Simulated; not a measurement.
# Si2C3, PBE: a self-consistent calculation at fixed positions

Program: an electronic-structure code (development build), plane waves with its own PAW datasets. The cell is a known structure type with other elements put in, at an estimated volume. It was generated, and needn't be a real material.

## Input

Lengths are in Å, energies in eV and positions fractional. Keys for the starting density, mixing and convergence are left out.

```yaml
crystal:
  lattice:
    - [2.358524, 2.294569, 0.0]
    - [2.358524, -2.294569, 0.0]
    - [-1.198126, 0.0, -4.719274]
  atoms:
    - { symbol: Si, position: [0.8087, 0.8087, 0.2011] }
    - { symbol: Si, position: [0.1913, 0.1913, 0.7989] }
    - { symbol: C, position: [0.2989, 0.2989, 0.2615] }
    - { symbol: C, position: [0.7011, 0.7011, 0.7385] }
    - { symbol: C, position: [0.5, 0.5, 0.5] }
kpoints:
  mp_grid: { grid: [6, 6, 4], shift: [0.5, 0.5, 0.5] }
magnetization:
  spin_polarized: false
scf:
  occupations: { method: fermi_dirac }
  lower_state_search: "off"
hamiltonian:
  pseudopotentials: { kind: paw }
  xc: pbe
basis:
  ecutwfc: 420
```

## Result

- Free energy: -2017.4264 eV per cell, -403.4853 eV per atom (its zero depends on the PAW datasets)
- Energy extrapolated to zero smearing: -2017.4044 eV per cell
- Valence electrons: 20
- k-points at the start of the run: 42
- Spin: not polarised

Electrons near each atom are the smooth valence density's integral over a sphere (radii in Å: Si 1.40, C 1.06). The spheres may overlap, only waves up to 11 Å⁻¹ are summed, and the values aren't ionic charges.

| Atom | Electrons |
|---|---|
| Si 1 | 3.33 |
| Si 2 | 3.33 |
| C 3 | 4.25 |
| C 4 | 4.25 |
| C 5 | 4.81 |

Long-wave Fourier components of the smooth valence density, as its integral over the cell times exp(-iG·r), in electrons:

| h k l | d, Å | Re | Im |
|---|---|---|---|
| 0 0 1 | 4.719 | -2.24 | 0.00 |
| 0 1 0 | 3.239 | -3.08 | 0.00 |
| 1 0 0 | 3.239 | -3.08 | 0.00 |
| 0 1 -1 | 2.918 | 5.17 | 0.00 |
| 1 0 -1 | 2.918 | 5.17 | 0.00 |
| 0 1 1 | 2.477 | -0.69 | 0.00 |
| 1 0 1 | 2.477 | -0.69 | 0.00 |
| 0 0 2 | 2.360 | -2.30 | 0.00 |
| 1 -1 0 | 2.295 | 5.48 | 0.00 |
| 1 1 -1 | 2.290 | -3.79 | 0.00 |
| 1 1 0 | 2.286 | -1.49 | 0.00 |
| 0 1 -2 | 2.088 | -1.14 | 0.00 |
| 1 0 -2 | 2.088 | -1.14 | 0.00 |
| 1 -1 1 | 2.064 | -1.51 | 0.00 |

This state isn't known to be the ground state.
